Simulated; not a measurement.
# Tl2Ti2C2S10, PBE: a self-consistent calculation at fixed positions

Program: an electronic-structure code (development build), plane waves with its own PAW datasets. The cell is a known structure type with other elements put in, then strained and with its atoms displaced. It was generated, and needn't be a real material.

## Input

Lengths are in Å, energies in eV and positions fractional. Keys for the starting density, mixing and convergence are left out.

```yaml
crystal:
  lattice:
    - [6.349784, -0.05505, -0.015068]
    - [-0.303428, 7.131461, -0.125949]
    - [-1.218023, -2.739406, 8.705725]
  atoms:
    - { symbol: Tl, position: [0.249216, 0.333669, 0.57249] }
    - { symbol: Tl, position: [0.717548, 0.682531, 0.463553] }
    - { symbol: Ti, position: [0.519429, 0.29549, 0.029924] }
    - { symbol: Ti, position: [0.503732, 0.739396, 0.971628] }
    - { symbol: C, position: [0.725928, 0.115973, 0.276006] }
    - { symbol: C, position: [0.294359, 0.888574, 0.726314] }
    - { symbol: S, position: [0.420744, 0.065347, 0.181426] }
    - { symbol: S, position: [0.600908, 0.946363, 0.829452] }
    - { symbol: S, position: [0.314704, 0.537927, 0.126333] }
    - { symbol: S, position: [0.666191, 0.454997, 0.886853] }
    - { symbol: S, position: [0.862972, 0.27597, 0.178624] }
    - { symbol: S, position: [0.167527, 0.707516, 0.833531] }
    - { symbol: S, position: [0.153936, 0.148428, 0.834426] }
    - { symbol: S, position: [0.845101, 0.835558, 0.180185] }
    - { symbol: S, position: [0.75375, 0.169144, 0.514382] }
    - { symbol: S, position: [0.249639, 0.803735, 0.493165] }
kpoints:
  mp_grid: { grid: [3, 3, 2], shift: [0.5, 0.5, 0.0] }
magnetization:
  spin_polarized: false
scf:
  occupations: { method: fermi_dirac }
  lower_state_search: "off"
hamiltonian:
  pseudopotentials: { kind: paw }
  xc: pbe
basis:
  ecutwfc: 420
```

## Result

- Free energy: -37411.7803 eV per cell, -2338.2363 eV per atom (its zero depends on the PAW datasets)
- Energy extrapolated to zero smearing: -37411.6187 eV per cell
- Valence electrons: 118
- k-points at the start of the run: 10
- Spin: not polarised

Electrons near each atom are the smooth valence density's integral over a sphere (radii in Å: Tl 1.40, Ti 1.40, C 1.06, S 1.32). The spheres may overlap, only waves up to 11 Å⁻¹ are summed, and the values aren't ionic charges.

| Atom | Electrons |
|---|---|
| Tl 1 | 11.09 |
| Tl 2 | 11.09 |
| Ti 3 | 11.07 |
| Ti 4 | 11.04 |
| C 5 | 3.55 |
| C 6 | 3.48 |
| S 7 | 5.29 |
| S 8 | 5.33 |
| S 9 | 5.24 |
| S 10 | 5.38 |
| S 11 | 5.31 |
| S 12 | 5.27 |
| S 13 | 5.08 |
| S 14 | 5.09 |
| S 15 | 5.03 |
| S 16 | 5.08 |

Long-wave Fourier components of the smooth valence density, as its integral over the cell times exp(-iG·r), in electrons:

| h k l | d, Å | Re | Im |
|---|---|---|---|
| 0 0 1 | 8.653 | 10.6 | 1.71 |
| 0 1 0 | 6.759 | -1.34 | 0.79 |
| 0 1 -1 | 6.407 | 3.37 | -0.71 |
| 1 0 0 | 6.265 | -25.6 | 1.10 |
| 1 0 -1 | 5.496 | -35.2 | 0.85 |
| 1 -1 0 | 4.835 | 5.17 | 4.88 |
| 1 0 1 | 4.737 | -3.13 | 0.03 |
| 0 1 1 | 4.656 | -3.74 | -1.68 |
| 1 1 -1 | 4.531 | 3.44 | 1.85 |
| 1 -1 1 | 4.429 | -6.57 | -1.63 |
| 1 1 0 | 4.387 | -1.41 | -0.34 |
| 0 0 2 | 4.326 | 20.1 | -2.65 |
| 0 1 -2 | 4.321 | 0.85 | 0.38 |
| 1 -1 -1 | 4.040 | -5.63 | -3.40 |

This state isn't known to be the ground state.
